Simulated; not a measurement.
# Cu2P4, r2SCAN: a self-consistent calculation at fixed positions

Program: an electronic-structure code (development build), plane waves with its own PAW datasets. The cell is a known structure type with other elements put in, at an estimated volume. It was generated, and needn't be a real material.

## Input

Lengths are in Å, energies in eV and positions fractional. Keys for the starting density, mixing and convergence are left out.

```yaml
crystal:
  lattice:
    - [5.1041293, 0.0, 0.0]
    - [0.0, 5.76326648, 0.0]
    - [0.0, 0.0, 2.77500279]
  atoms:
    - { symbol: Cu, position: [0.0, 0.0, 0.0] }
    - { symbol: Cu, position: [0.5, 0.5, 0.5] }
    - { symbol: P, position: [0.1763, 0.3624, 0.0] }
    - { symbol: P, position: [0.8237, 0.6376, 0.0] }
    - { symbol: P, position: [0.6763, 0.1376, 0.5] }
    - { symbol: P, position: [0.3237, 0.8624, 0.5] }
kpoints:
  mp_grid: { grid: [4, 3, 6], shift: [0.0, 0.0, 0.0] }
magnetization:
  spin_polarized: false
scf:
  occupations: { method: fermi_dirac, width: 0.1022 }
  lower_state_search: "off"
hamiltonian:
  pseudopotentials: { kind: paw }
  xc: r2scan
basis:
  ecutwfc: 500
```

## Result

- Free energy: -16297.4634 eV per cell, -2716.2439 eV per atom (its zero depends on the PAW datasets)
- Energy extrapolated to zero smearing: -16297.4141 eV per cell
- Valence electrons: 58
- k-points at the start of the run: 24
- Spin: not polarised

Electrons near each atom are the smooth valence density's integral over a sphere (radii in Å: Cu 1.40, P 1.39). The spheres may overlap, only waves up to 11 Å⁻¹ are summed, and the values aren't ionic charges.

| Atom | Electrons |
|---|---|
| Cu 1 | 19.35 |
| Cu 2 | 19.35 |
| P 3 | 4.66 |
| P 4 | 4.66 |
| P 5 | 4.66 |
| P 6 | 4.66 |

Long-wave Fourier components of the smooth valence density, as the integral over the cell of the density times exp(-iG·r), in electrons:

| h k l | d, Å | Re | Im |
|---|---|---|---|
| 1 1 0 | 3.821 | 28.9 | 0.00 |
| 1 -1 0 | 3.821 | 28.9 | 0.00 |
| 0 2 0 | 2.882 | 27.5 | 0.00 |
| 2 0 0 | 2.552 | 24.0 | 0.00 |
| 1 2 0 | 2.509 | 3.70 | 0.00 |
| 1 -2 0 | 2.509 | -3.70 | 0.00 |
| 0 1 1 | 2.500 | 23.8 | 0.00 |
| 0 1 -1 | 2.500 | 23.8 | 0.00 |
| 1 0 1 | 2.438 | 27.8 | 0.00 |
| 1 0 -1 | 2.438 | 27.8 | 0.00 |
| 2 1 0 | 2.333 | -2.02 | 0.00 |
| 2 -1 0 | 2.333 | 2.02 | 0.00 |
| 1 1 1 | 2.245 | -1.84 | 0.00 |
| 1 1 -1 | 2.245 | -1.84 | 0.00 |

This state isn't known to be the ground state.
